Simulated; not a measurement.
# PdO2Cd2, a composed functional: a self-consistent calculation at fixed positions

Program: an electronic-structure code (development build), plane waves with its own PAW datasets. The cell is a known structure type with other elements put in, at an estimated volume. It was generated, and needn't be a real material.

## Input

Lengths are in Å, energies in eV and positions fractional. Keys for the starting density, mixing and convergence are left out.

```yaml
crystal:
  lattice:
    - [0.0, 3.150311, 0.0]
    - [4.770688, 0.0, 0.0]
    - [2.385344, 1.575155, -5.182915]
  atoms:
    - { symbol: Pd, position: [0.0, 0.0, 0.0] }
    - { symbol: O, position: [0.3627, 0.8627, 0.2746] }
    - { symbol: O, position: [0.6373, 0.1373, 0.7254] }
    - { symbol: Cd, position: [0.35758, 0.35758, 0.28484] }
    - { symbol: Cd, position: [0.64242, 0.64242, 0.71516] }
kpoints:
  mp_grid: { grid: [6, 4, 4], shift: [0.0, 0.0, 0.0] }
magnetization:
  spin_polarized: false
scf:
  occupations: { method: fermi_dirac }
  lower_state_search: "off"
hamiltonian:
  pseudopotentials: { kind: paw }
  xc: { exchange: r2scan, correlation: pbe }
basis:
  ecutwfc: 500
```

## Result

- Free energy: -24655.3298 eV per cell, -4931.0660 eV per atom (its zero depends on the PAW datasets)
- Energy extrapolated to zero smearing: -24655.3049 eV per cell
- Valence electrons: 70
- k-points at the start of the run: 34
- Spin: not polarised

Electrons near each atom are the smooth valence density's integral over a sphere (radii in Å: Pd 1.40, O 0.95, Cd 1.40). The spheres may overlap, only waves up to 11 Å⁻¹ are summed, and the values aren't ionic charges.

| Atom | Electrons |
|---|---|
| Pd 1 | 17.32 |
| O 2 | 5.59 |
| O 3 | 5.59 |
| Cd 4 | 18.56 |
| Cd 5 | 18.56 |

Long-wave Fourier components of the smooth valence density, as its integral over the cell times exp(-iG·r), in electrons:

| h k l | d, Å | Re | Im |
|---|---|---|---|
| 0 0 1 | 5.183 | 6.24 | 0.00 |
| 0 1 0 | 4.334 | 0.88 | 0.00 |
| 0 1 1 | 4.334 | 0.88 | 0.00 |
| 1 0 0 | 3.014 | -11.0 | 0.00 |
| 1 0 1 | 3.014 | -11.0 | 0.00 |
| 0 1 2 | 2.798 | 26.6 | 0.00 |
| 0 1 -1 | 2.798 | 26.6 | 0.00 |
| 1 1 1 | 2.629 | 26.7 | 0.00 |
| 1 -1 0 | 2.629 | 26.7 | 0.00 |
| 0 0 2 | 2.591 | -19.2 | 0.00 |
| 0 2 1 | 2.385 | 39.0 | 0.00 |
| 1 1 0 | 2.345 | 5.58 | 0.00 |
| 1 1 2 | 2.345 | 5.58 | 0.00 |
| 1 -1 1 | 2.345 | 5.58 | 0.00 |

This state isn't known to be the ground state.
